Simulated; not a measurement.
# HoNi2Al2, a composed functional: a self-consistent calculation at fixed positions

Program: an electronic-structure code (development build), plane waves with its own PAW datasets. The cell is a known structure type with other elements put in, at an estimated volume. It was generated, and needn't be a real material.

## Input

Lengths are in Å, energies in eV and positions fractional. Keys for the starting density, mixing and convergence are left out.

```yaml
crystal:
  lattice:
    - [2.018868, 3.496781, 0.0]
    - [-2.018868, 3.496781, 0.0]
    - [0.0, 0.0, 6.830043]
  atoms:
    - { symbol: Ho, position: [0.0, 0.0, 0.0] }
    - { symbol: Ni, position: [0.33333, 0.33334, 0.2585] }
    - { symbol: Ni, position: [0.66667, 0.66666, 0.7415] }
    - { symbol: Al, position: [0.33333, 0.33334, 0.6323] }
    - { symbol: Al, position: [0.66667, 0.66666, 0.3677] }
kpoints:
  mp_grid: { grid: [5, 5, 3], shift: [0.0, 0.0, 0.5] }
magnetization:
  spin_polarized: false
scf:
  occupations: { method: fermi_dirac }
  lower_state_search: standard
hamiltonian:
  pseudopotentials: { kind: paw }
  xc: { exchange: r2scan, correlation: pbe }
basis:
  ecutwfc: 500
```

## Result

- Free energy: -24096.7992 eV per cell, -4819.3598 eV per atom (its zero depends on the PAW datasets)
- Energy extrapolated to zero smearing: -24096.5819 eV per cell
- Valence electrons: 63
- k-points at the start of the run: 38 (the crystal's symmetry wasn't imposed)
- Spin: not polarised

Electrons near each atom are the smooth valence density's integral over a sphere (radii in Å: Ho 1.40, Ni 1.38, Al 1.40). The spheres may overlap, only waves up to 11 Å⁻¹ are summed, and the values aren't ionic charges.

| Atom | Electrons |
|---|---|
| Ho 1 | 18.78 |
| Ni 2 | 17.68 |
| Ni 3 | 17.68 |
| Al 4 | 2.10 |
| Al 5 | 2.10 |

Long-wave Fourier components of the smooth valence density, as its integral over the cell times exp(-iG·r), in electrons:

| h k l | d, Å | Re | Im |
|---|---|---|---|
| 0 0 1 | 6.830 | 14.1 | 0.00 |
| 0 1 0 | 3.497 | -0.59 | 0.00 |
| 1 0 0 | 3.497 | -0.58 | 0.00 |
| 1 1 0 | 3.497 | -0.58 | 0.00 |
| 0 0 2 | 3.415 | -14.3 | 0.00 |
| 0 1 1 | 3.113 | -8.36 | 0.00 |
| 0 1 -1 | 3.113 | 38.2 | 0.00 |
| 1 0 1 | 3.113 | -8.35 | 0.00 |
| 1 0 -1 | 3.113 | 38.2 | 0.00 |
| 1 1 1 | 3.113 | 38.2 | 0.00 |
| 1 1 -1 | 3.113 | -8.35 | 0.00 |
| 0 1 2 | 2.443 | 25.9 | 0.00 |
| 0 1 -2 | 2.443 | 21.5 | 0.00 |
| 1 0 2 | 2.443 | 25.9 | 0.00 |

This state isn't known to be the ground state.
